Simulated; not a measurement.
# Ta6Al2C4, a composed functional: a self-consistent calculation at fixed positions

Program: an electronic-structure code (development build), plane waves with its own PAW datasets. The cell matches entry 4307745 of the Crystallography Open Database, at 1.002 times its volume per atom.

## Input

Lengths are in Å, energies in eV and positions fractional. Keys for the starting density, mixing and convergence are left out.

```yaml
crystal:
  lattice:
    - [3.102245, 0.0, 0.0]
    - [-1.551122, 2.686628, 0.0]
    - [0.0, 0.0, 19.211425]
  atoms:
    - { symbol: Ta, position: [0.6667, 0.3333, 0.63423] }
    - { symbol: Ta, position: [0.3334, 0.6667, 0.13423] }
    - { symbol: Ta, position: [0.6667, 0.3333, 0.86577] }
    - { symbol: Ta, position: [0.3333, 0.6666, 0.36577] }
    - { symbol: Ta, position: [0.0, 0.0, 0.5] }
    - { symbol: Ta, position: [0.0, 0.0, 0.0] }
    - { symbol: Al, position: [0.0, 0.0, 0.75] }
    - { symbol: Al, position: [0.0, 0.0, 0.25] }
    - { symbol: C, position: [0.3333, 0.6667, 0.5675] }
    - { symbol: C, position: [0.6666, 0.3333, 0.0675] }
    - { symbol: C, position: [0.3333, 0.6667, 0.9325] }
    - { symbol: C, position: [0.6667, 0.3334, 0.4325] }
kpoints:
  mp_grid: { grid: [7, 7, 1], shift: [0.0, 0.0, 0.0] }
magnetization:
  spin_polarized: false
scf:
  occupations: { method: fermi_dirac, width: 0.1395 }
  lower_state_search: "off"
hamiltonian:
  pseudopotentials: { kind: paw }
  xc: { exchange: r2scan, correlation: pbe }
basis:
  ecutwfc: 500
```

## Result

- Free energy: -61749.4883 eV per cell, -5145.7907 eV per atom (its zero depends on the PAW datasets)
- Energy extrapolated to zero smearing: -61749.3998 eV per cell
- Valence electrons: 100
- k-points at the start of the run: 16
- Spin: not polarised

Electrons near each atom are the smooth valence density's integral over a sphere (radii in Å: Ta 1.40, Al 1.40, C 1.06). The spheres may overlap, only waves up to 11 Å⁻¹ are summed, and the values aren't ionic charges.

| Atom | Electrons |
|---|---|
| Ta 1 | 11.39 |
| Ta 2 | 11.39 |
| Ta 3 | 11.39 |
| Ta 4 | 11.39 |
| Ta 5 | 11.63 |
| Ta 6 | 11.63 |
| Al 7 | 2.19 |
| Al 8 | 2.19 |
| C 9 | 4.17 |
| C 10 | 4.17 |
| C 11 | 4.17 |
| C 12 | 4.17 |

Long-wave Fourier components of the smooth valence density, as its integral over the cell times exp(-iG·r), in electrons:

| h k l | d, Å | Re | Im |
|---|---|---|---|
| 0 0 2 | 9.606 | 23.3 | 0.00 |
| 0 0 4 | 4.803 | -17.0 | 0.00 |
| 0 0 6 | 3.202 | 14.0 | 0.00 |
| 0 1 0 | 2.687 | -3.64 | 0.00 |
| 1 0 0 | 2.687 | -3.64 | 0.00 |
| 1 -1 0 | 2.687 | -3.64 | 0.00 |
| 0 1 1 | 2.661 | 11.5 | 0.00 |
| 0 1 -1 | 2.661 | -11.5 | 0.00 |
| 1 0 1 | 2.661 | -11.5 | 0.00 |
| 1 0 -1 | 2.661 | 11.5 | 0.00 |
| 1 -1 1 | 2.661 | 11.5 | -0.01 |
| 1 -1 -1 | 2.661 | -11.5 | 0.01 |
| 0 1 2 | 2.587 | 8.90 | 0.00 |
| 0 1 -2 | 2.587 | 8.90 | 0.00 |

This state isn't known to be the ground state.
